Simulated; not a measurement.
# S2LiW, LDA with spin-orbit coupling: a self-consistent calculation at fixed positions

Program: an electronic-structure code (development build), plane waves with its own PAW datasets. The cell is a known structure type with other elements put in, then strained and with its atoms displaced. It was generated, and needn't be a real material.

## Input

Lengths are in Å, energies in eV and positions fractional. Keys for the starting density, mixing and convergence are left out.

```yaml
crystal:
  lattice:
    - [3.514926, 0.014608, -0.02263]
    - [-1.744812, 2.959391, -0.014277]
    - [-0.041093, -0.053659, 6.435931]
  atoms:
    - { symbol: S, position: [0.322775, 0.665339, 0.230478] }
    - { symbol: S, position: [0.666148, 0.338039, 0.766105] }
    - { symbol: Li, position: [0.005029, 0.011286, 0.500113] }
    - { symbol: W, position: [0.006006, 0.010373, 0.994968], spin: 1, spin_axis: [-0.00638, -0.00834, 0.99994] }
kpoints:
  mp_grid: { grid: [6, 6, 3], shift: [0.5, 0.5, 0.0] }
magnetization:
  noncollinear: true
  spin_orbit: true
scf:
  occupations: { method: fermi_dirac }
hamiltonian:
  pseudopotentials: { kind: paw_fr }
  xc: lda
basis:
  ecutwfc: 420
```

## Result

- Free energy: -12097.0673 eV per cell, -3024.2668 eV per atom (its zero depends on the PAW datasets)
- Energy extrapolated to zero smearing: -12097.0326 eV per cell
- Valence electrons: 29
- k-points at the start of the run: 108
- Spin: spinor wavefunctions, with every site's spin moment under 0.01 μB

Electrons near each atom are the smooth valence density's integral over a sphere (radii in Å: S 1.32, Li 1.40, W 1.40). The spheres may overlap, only waves up to 11 Å⁻¹ are summed, and the values aren't ionic charges.

| Atom | Electrons |
|---|---|
| S 1 | 5.47 |
| S 2 | 5.50 |
| Li 3 | 2.69 |
| W 4 | 12.41 |

Long-wave Fourier components of the smooth valence density, as its integral over the cell times exp(-iG·r), in electrons:

| h k l | d, Å | Re | Im |
|---|---|---|---|
| 0 0 1 | 6.435 | 10.5 | 0.39 |
| 0 0 2 | 3.217 | 3.96 | 0.37 |
| 1 0 0 | 3.035 | 6.74 | -0.43 |
| 1 -1 0 | 3.013 | 6.51 | 0.15 |
| 0 1 0 | 2.966 | 6.39 | -0.58 |
| 1 0 -1 | 2.766 | 8.57 | -0.33 |
| 1 -1 -1 | 2.731 | 0.80 | -0.24 |
| 1 -1 1 | 2.726 | 8.21 | 0.52 |
| 1 0 1 | 2.724 | 0.73 | -0.17 |
| 0 1 -1 | 2.711 | 0.79 | -0.43 |
| 0 1 1 | 2.677 | 7.92 | -0.08 |
| 1 0 -2 | 2.230 | 7.92 | -0.52 |
| 1 -1 -2 | 2.202 | 6.95 | -0.09 |
| 0 1 -2 | 2.200 | 6.93 | -0.73 |

This state isn't known to be the ground state.
